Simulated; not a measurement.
# Co2TbSi2, r2SCAN: a self-consistent calculation at fixed positions

Program: an electronic-structure code (development build), plane waves with its own PAW datasets. The cell is a known structure type with other elements put in, then strained and with its atoms displaced. It was generated, and needn't be a real material.

## Input

Lengths are in Å, energies in eV and positions fractional. Keys for the starting density, mixing and convergence are left out.

```yaml
crystal:
  lattice:
    - [0.001895, 4.053321, 0.013953]
    - [4.045913, 0.001895, 0.032469]
    - [1.986511, 2.011538, -4.559091]
  atoms:
    - { symbol: Co, position: [0.726165, 0.261552, 0.513408] }
    - { symbol: Co, position: [0.270097, 0.764937, 0.505931] }
    - { symbol: Tb, position: [0.017008, 0.96057, 0.983136] }
    - { symbol: Si, position: [0.406832, 0.350144, 0.256502] }
    - { symbol: Si, position: [0.575319, 0.591789, 0.793352] }
kpoints:
  mp_grid: { grid: [5, 5, 4], shift: [0.0, 0.0, 0.0] }
magnetization:
  spin_polarized: false
scf:
  occupations: { method: fermi_dirac, width: 0.0235 }
hamiltonian:
  pseudopotentials: { kind: paw }
  xc: r2scan
basis:
  ecutwfc: 500
```

## Result

- Free energy: -21494.5894 eV per cell, -4298.9179 eV per atom (its zero depends on the PAW datasets)
- Energy extrapolated to zero smearing: -21494.5849 eV per cell
- Valence electrons: 61
- k-points at the start of the run: 51
- Spin: not polarised

Electrons near each atom are the smooth valence density's integral over a sphere (radii in Å: Co 1.39, Tb 1.40, Si 1.40). The spheres may overlap, only waves up to 11 Å⁻¹ are summed, and the values aren't ionic charges.

| Atom | Electrons |
|---|---|
| Co 1 | 16.98 |
| Co 2 | 16.99 |
| Tb 3 | 16.88 |
| Si 4 | 4.08 |
| Si 5 | 3.95 |

Long-wave Fourier components of the smooth valence density, as its integral over the cell times exp(-iG·r), in electrons:

| h k l | d, Å | Re | Im |
|---|---|---|---|
| 0 0 1 | 4.582 | -14.3 | 3.30 |
| 0 1 0 | 3.723 | 10.7 | 2.80 |
| 1 0 0 | 3.716 | 6.35 | -1.66 |
| 1 0 1 | 3.697 | 14.4 | 0.04 |
| 0 1 1 | 3.679 | 10.1 | 4.51 |
| 1 1 1 | 2.865 | -11.6 | 6.15 |
| 1 -1 0 | 2.862 | -12.1 | -6.48 |
| 0 1 -1 | 2.457 | 9.36 | 1.60 |
| 1 0 -1 | 2.448 | 13.4 | -1.71 |
| 1 1 0 | 2.447 | 31.9 | -0.17 |
| 1 -1 1 | 2.435 | 31.3 | -1.55 |
| 1 0 2 | 2.431 | 8.12 | 1.06 |
| 1 -1 -1 | 2.420 | 30.5 | -0.75 |
| 0 1 2 | 2.419 | 8.21 | 4.36 |

This state isn't known to be the ground state.
